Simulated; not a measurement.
# Au2Sm2Ag4, PBE +U: a self-consistent calculation at fixed positions

Program: an electronic-structure code (development build), plane waves with its own PAW datasets. The cell is disordered. It was generated, and needn't be a real material.

## Input

Lengths are in Å, energies in eV and positions fractional. Keys for the starting density, mixing and convergence are left out.

```yaml
crystal:
  lattice:
    - [4.55164, 0.129743, -1.326365]
    - [0.304463, 5.954128, -0.036045]
    - [-0.43702, 0.290992, 6.579727]
  atoms:
    - { symbol: Au, position: [0.476223, 0.265093, 0.855126] }
    - { symbol: Au, position: [0.205296, 0.409121, 0.108052] }
    - { symbol: Sm, position: [0.836695, 0.261347, 0.355063] }
    - { symbol: Sm, position: [0.768801, 0.775343, 0.128066] }
    - { symbol: Ag, position: [0.293306, 0.588347, 0.514134] }
    - { symbol: Ag, position: [0.889726, 0.566565, 0.713643] }
    - { symbol: Ag, position: [0.563434, 0.966738, 0.596054] }
    - { symbol: Ag, position: [0.132074, 0.942859, 0.869947] }
kpoints:
  mp_grid: { grid: [4, 3, 3], shift: [0.0, 0.0, 0.0] }
magnetization:
  spin_polarized: false
scf:
  occupations: { method: fermi_dirac }
hamiltonian:
  pseudopotentials: { kind: paw }
  xc: pbe
  hubbard:
    projectors: all-electron-ortho-atomic
    sites: [{ species: Sm, l: f, u_eff: 3.61 }]
basis:
  ecutwfc: 420
```

## Result

- Free energy: -73138.7386 eV per cell, -9142.3423 eV per atom (its zero depends on the PAW datasets)
- Energy extrapolated to zero smearing: -73138.6580 eV per cell
- Valence electrons: 146
- k-points at the start of the run: 19
- Spin: not polarised

Electrons near each atom are the smooth valence density's integral over a sphere (radii in Å: Au 1.40, Sm 1.40, Ag 1.40). The spheres may overlap, only waves up to 11 Å⁻¹ are summed, and the values aren't ionic charges.

| Atom | Electrons |
|---|---|
| Au 1 | 17.96 |
| Au 2 | 18.00 |
| Sm 3 | 13.85 |
| Sm 4 | 13.80 |
| Ag 5 | 18.21 |
| Ag 6 | 18.25 |
| Ag 7 | 18.19 |
| Ag 8 | 18.14 |

Eigenvalues of the Hubbard occupation matrices (for one spin):

- Sm 3 4f: 0.00 0.00 0.01 0.01 0.96 0.96 0.97
- Sm 4 4f: 0.00 0.00 0.00 0.01 0.95 0.97 0.98

Long-wave Fourier components of the smooth valence density, as its integral over the cell times exp(-iG·r), in electrons:

| h k l | d, Å | Re | Im |
|---|---|---|---|
| 0 0 1 | 6.191 | 1.22 | 22.8 |
| 0 1 0 | 5.931 | -11.9 | -0.44 |
| 1 0 0 | 4.438 | 0.61 | -5.77 |
| 0 1 1 | 4.430 | -1.96 | 1.47 |
| 1 0 -1 | 4.396 | 6.46 | -1.56 |
| 0 1 -1 | 4.150 | 11.6 | -19.1 |
| 1 1 0 | 3.728 | -17.2 | 21.7 |
| 1 1 -1 | 3.616 | -5.73 | 10.1 |
| 1 -1 -1 | 3.453 | -2.36 | -17.3 |
| 1 -1 0 | 3.401 | -8.30 | 0.60 |
| 1 0 1 | 3.131 | 14.0 | -15.8 |
| 0 0 2 | 3.096 | 1.91 | -7.53 |
| 1 0 -2 | 3.088 | -22.2 | -26.0 |
| 0 2 0 | 2.966 | 11.4 | 9.40 |

This state isn't known to be the ground state.
